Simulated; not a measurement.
# V2Br6Rb2, PBE: a self-consistent calculation at fixed positions

Program: an electronic-structure code (development build), plane waves with its own PAW datasets. The cell is a known structure type with other elements put in, at an estimated volume. It was generated, and needn't be a real material.

## Input

Lengths are in Å, energies in eV and positions fractional. Keys for the starting density, mixing and convergence are left out.

```yaml
crystal:
  lattice:
    - [0.0, 5.39653481, 5.39653481]
    - [5.39653481, 0.0, 5.39653481]
    - [5.39653481, 5.39653481, 0.0]
  atoms:
    - { symbol: V, position: [0.0, 0.0, 0.0], spin: 3.0 }
    - { symbol: V, position: [0.5, 0.5, 0.5], spin: -3.0 }
    - { symbol: Br, position: [0.75, 0.25, 0.25] }
    - { symbol: Br, position: [0.25, 0.75, 0.75] }
    - { symbol: Br, position: [0.25, 0.75, 0.25] }
    - { symbol: Br, position: [0.75, 0.25, 0.75] }
    - { symbol: Br, position: [0.25, 0.25, 0.75] }
    - { symbol: Br, position: [0.75, 0.75, 0.25] }
    - { symbol: Rb, position: [0.25, 0.25, 0.25] }
    - { symbol: Rb, position: [0.75, 0.75, 0.75] }
kpoints:
  mp_grid: { grid: [3, 3, 3], shift: [0.0, 0.0, 0.0] }
magnetization:
  spin_polarized: true
scf:
  occupations: { method: fermi_dirac }
hamiltonian:
  pseudopotentials: { kind: paw }
  xc: pbe
basis:
  ecutwfc: 420
```

## Result

- Free energy: -29070.0559 eV per cell, -2907.0056 eV per atom (its zero depends on the PAW datasets)
- Energy extrapolated to zero smearing: -29070.0486 eV per cell
- Valence electrons: 86
- k-points at the start of the run: 4
- Spin: collinear
- Total spin moment of the cell: about 0.0 μB

Electrons near each atom are the smooth valence density's integral over a sphere (radii in Å: V 1.40, Br 1.40, Rb 1.40). The spheres may overlap, only waves up to 11 Å⁻¹ are summed, and the values aren't ionic charges. The spin moments are the program's own, from other spheres that don't overlap.

| Atom | Electrons | Spin moment, μB |
|---|---|---|
| V 1 | 11.74 | 2.57 |
| V 2 | 11.74 | -2.57 |
| Br 3 | 6.11 | 0.00 |
| Br 4 | 6.11 | 0.00 |
| Br 5 | 6.11 | 0.00 |
| Br 6 | 6.11 | 0.00 |
| Br 7 | 6.11 | 0.00 |
| Br 8 | 6.11 | 0.00 |
| Rb 9 | 7.43 | 0.00 |
| Rb 10 | 7.43 | 0.00 |

Long-wave Fourier components of the smooth valence density, as its integral over the cell times exp(-iG·r), in electrons:

| h k l | d, Å | Re | Im |
|---|---|---|---|
| 0 1 1 | 5.396 | 19.2 | 0.00 |
| 1 0 1 | 5.396 | 19.2 | 0.00 |
| 1 1 0 | 5.396 | 19.2 | 0.00 |
| 1 -1 0 | 3.816 | 21.5 | 0.00 |
| 1 2 1 | 3.816 | 21.5 | 0.00 |
| 2 1 1 | 3.816 | 21.5 | 0.00 |
| 0 1 -1 | 3.816 | 21.5 | 0.00 |
| 1 0 -1 | 3.816 | 21.5 | 0.00 |
| 1 1 2 | 3.816 | 21.5 | 0.00 |
| 0 2 0 | 3.116 | -10.1 | 0.00 |
| 2 0 0 | 3.116 | -10.1 | 0.00 |
| 2 2 2 | 3.116 | -10.1 | 0.00 |
| 0 0 2 | 3.116 | -10.1 | 0.00 |
| 0 2 2 | 2.698 | 36.2 | 0.00 |

This state isn't known to be the ground state.
